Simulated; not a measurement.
# Pt2Li4, r2SCAN: a self-consistent calculation at fixed positions

Program: an electronic-structure code (development build), plane waves with its own PAW datasets. The cell is strained, with displaced atoms. It was generated, and needn't be a real material.

## Input

Lengths are in Å, energies in eV and positions fractional. Keys for the starting density, mixing and convergence are left out.

```yaml
crystal:
  lattice:
    - [2.126987, 3.761626, 0.012494]
    - [-2.188094, 3.806077, 2.684892]
    - [2.23264, -3.813454, 2.72998]
  atoms:
    - { symbol: Pt, position: [0.994142, 0.000297, 0.985127] }
    - { symbol: Pt, position: [0.021798, 0.503372, 0.487976] }
    - { symbol: Li, position: [0.310838, 0.345145, 0.011914] }
    - { symbol: Li, position: [0.323142, 0.92728, 0.537122] }
    - { symbol: Li, position: [0.670889, 0.148938, 0.386751] }
    - { symbol: Li, position: [0.613398, 0.627272, 0.872709] }
kpoints:
  mp_grid: { grid: [5, 4, 4], shift: [0.0, 0.0, 0.0] }
magnetization:
  spin_polarized: false
scf:
  occupations: { method: fermi_dirac }
  lower_state_search: "off"
hamiltonian:
  pseudopotentials: { kind: paw }
  xc: r2scan
basis:
  ecutwfc: 500
```

## Result

- Free energy: -25896.9721 eV per cell, -4316.1620 eV per atom (its zero depends on the PAW datasets)
- Energy extrapolated to zero smearing: -25896.9496 eV per cell
- Valence electrons: 48
- k-points at the start of the run: 42
- Spin: not polarised

Electrons near each atom are the smooth valence density's integral over a sphere (radii in Å: Pt 1.40, Li 1.40). The spheres may overlap, only waves up to 11 Å⁻¹ are summed, and the values aren't ionic charges.

| Atom | Electrons |
|---|---|
| Pt 1 | 16.99 |
| Pt 2 | 16.98 |
| Li 3 | 2.82 |
| Li 4 | 2.78 |
| Li 5 | 2.86 |
| Li 6 | 2.82 |

Long-wave Fourier components of the smooth valence density, as its integral over the cell times exp(-iG·r), in electrons:

| h k l | d, Å | Re | Im |
|---|---|---|---|
| 0 0 1 | 4.442 | -0.10 | 0.77 |
| 0 1 0 | 4.377 | 0.52 | -0.83 |
| 0 1 -1 | 3.799 | 23.7 | -1.42 |
| 1 1 -1 | 3.785 | 20.7 | -2.49 |
| 1 0 0 | 3.727 | 21.5 | -1.93 |
| 1 1 0 | 3.387 | 0.00 | 1.81 |
| 1 0 -1 | 3.367 | -0.43 | 1.98 |
| 0 1 1 | 2.707 | 13.3 | 0.04 |
| 1 1 -2 | 2.550 | -0.16 | 0.56 |
| 1 2 -1 | 2.534 | 1.11 | 4.02 |
| 1 0 1 | 2.523 | 0.18 | 0.77 |
| 1 -1 0 | 2.491 | 0.37 | 1.13 |
| 0 1 -2 | 2.308 | 0.29 | -0.39 |
| 0 2 -1 | 2.281 | -1.15 | -0.12 |

This state isn't known to be the ground state.
